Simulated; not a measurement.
# Pt6O8Pd, PBE: a self-consistent calculation at fixed positions

Program: an electronic-structure code (development build), plane waves with its own PAW datasets. The cell is a crystal's, with a point defect. It was generated, and needn't be a real material.

## Input

Lengths are in Å, energies in eV and positions fractional. Keys for the starting density, mixing and convergence are left out.

```yaml
crystal:
  lattice:
    - [5.831345, 0.01542, 0.001109]
    - [0.01542, 5.826504, -0.004639]
    - [0.001109, -0.004639, 5.834251]
  atoms:
    - { symbol: Pt, position: [0.247359, 0.010727, 0.485587] }
    - { symbol: Pt, position: [0.463599, 0.73567, 0.008295] }
    - { symbol: Pt, position: [0.733853, 0.008126, 0.530581] }
    - { symbol: Pt, position: [0.503503, 0.233808, 0.025521] }
    - { symbol: Pt, position: [0.025058, 0.51069, 0.780994] }
    - { symbol: Pt, position: [0.982226, 0.48836, 0.232949] }
    - { symbol: O, position: [0.232812, 0.263636, 0.268331] }
    - { symbol: O, position: [0.26042, 0.751494, 0.756198] }
    - { symbol: O, position: [0.780973, 0.756443, 0.275943] }
    - { symbol: O, position: [0.760593, 0.220374, 0.761381] }
    - { symbol: O, position: [0.750191, 0.748199, 0.75317] }
    - { symbol: O, position: [0.703827, 0.257226, 0.215217] }
    - { symbol: O, position: [0.260145, 0.257906, 0.745079] }
    - { symbol: O, position: [0.202179, 0.796854, 0.254771] }
    - { symbol: Pd, position: [0.490233, 0.500131, 0.562893] }
kpoints:
  mp_grid: { grid: [3, 3, 3], shift: [0.0, 0.5, 0.5] }
magnetization:
  spin_polarized: false
scf:
  occupations: { method: fermi_dirac }
  lower_state_search: "off"
hamiltonian:
  pseudopotentials: { kind: paw }
  xc: pbe
basis:
  ecutwfc: 420
```

## Result

- Free energy: -86629.3387 eV per cell, -5775.2892 eV per atom (its zero depends on the PAW datasets)
- Energy extrapolated to zero smearing: -86629.1084 eV per cell
- Valence electrons: 174
- k-points at the start of the run: 14
- Spin: not polarised

Electrons near each atom are the smooth valence density's integral over a sphere (radii in Å: Pt 1.40, O 0.95, Pd 1.40). The spheres may overlap, only waves up to 11 Å⁻¹ are summed, and the values aren't ionic charges.

| Atom | Electrons |
|---|---|
| Pt 1 | 17.32 |
| Pt 2 | 16.99 |
| Pt 3 | 17.24 |
| Pt 4 | 17.84 |
| Pt 5 | 17.06 |
| Pt 6 | 17.11 |
| O 7 | 5.69 |
| O 8 | 5.72 |
| O 9 | 5.58 |
| O 10 | 5.67 |
| O 11 | 5.58 |
| O 12 | 5.97 |
| O 13 | 5.64 |
| O 14 | 5.66 |
| Pd 15 | 17.03 |

Long-wave Fourier components of the smooth valence density, as its integral over the cell times exp(-iG·r), in electrons:

| h k l | d, Å | Re | Im |
|---|---|---|---|
| 0 0 1 | 5.834 | -9.70 | 4.37 |
| 1 0 0 | 5.831 | -15.5 | -4.91 |
| 0 1 0 | 5.826 | -13.7 | -1.91 |
| 1 1 0 | 4.133 | -10.6 | 5.09 |
| 0 1 -1 | 4.126 | -14.1 | 4.91 |
| 1 0 1 | 4.125 | -9.00 | -5.61 |
| 1 0 -1 | 4.124 | -8.53 | 4.47 |
| 0 1 1 | 4.119 | -20.7 | -3.91 |
| 1 -1 0 | 4.111 | -15.9 | -1.39 |
| 1 1 -1 | 3.374 | -2.82 | -4.73 |
| 1 1 1 | 3.371 | -14.1 | 5.27 |
| 1 -1 1 | 3.363 | -31.6 | 3.86 |
| 1 -1 -1 | 3.358 | -8.49 | -4.43 |
| 0 0 2 | 2.917 | -4.63 | -11.2 |

This state isn't known to be the ground state.
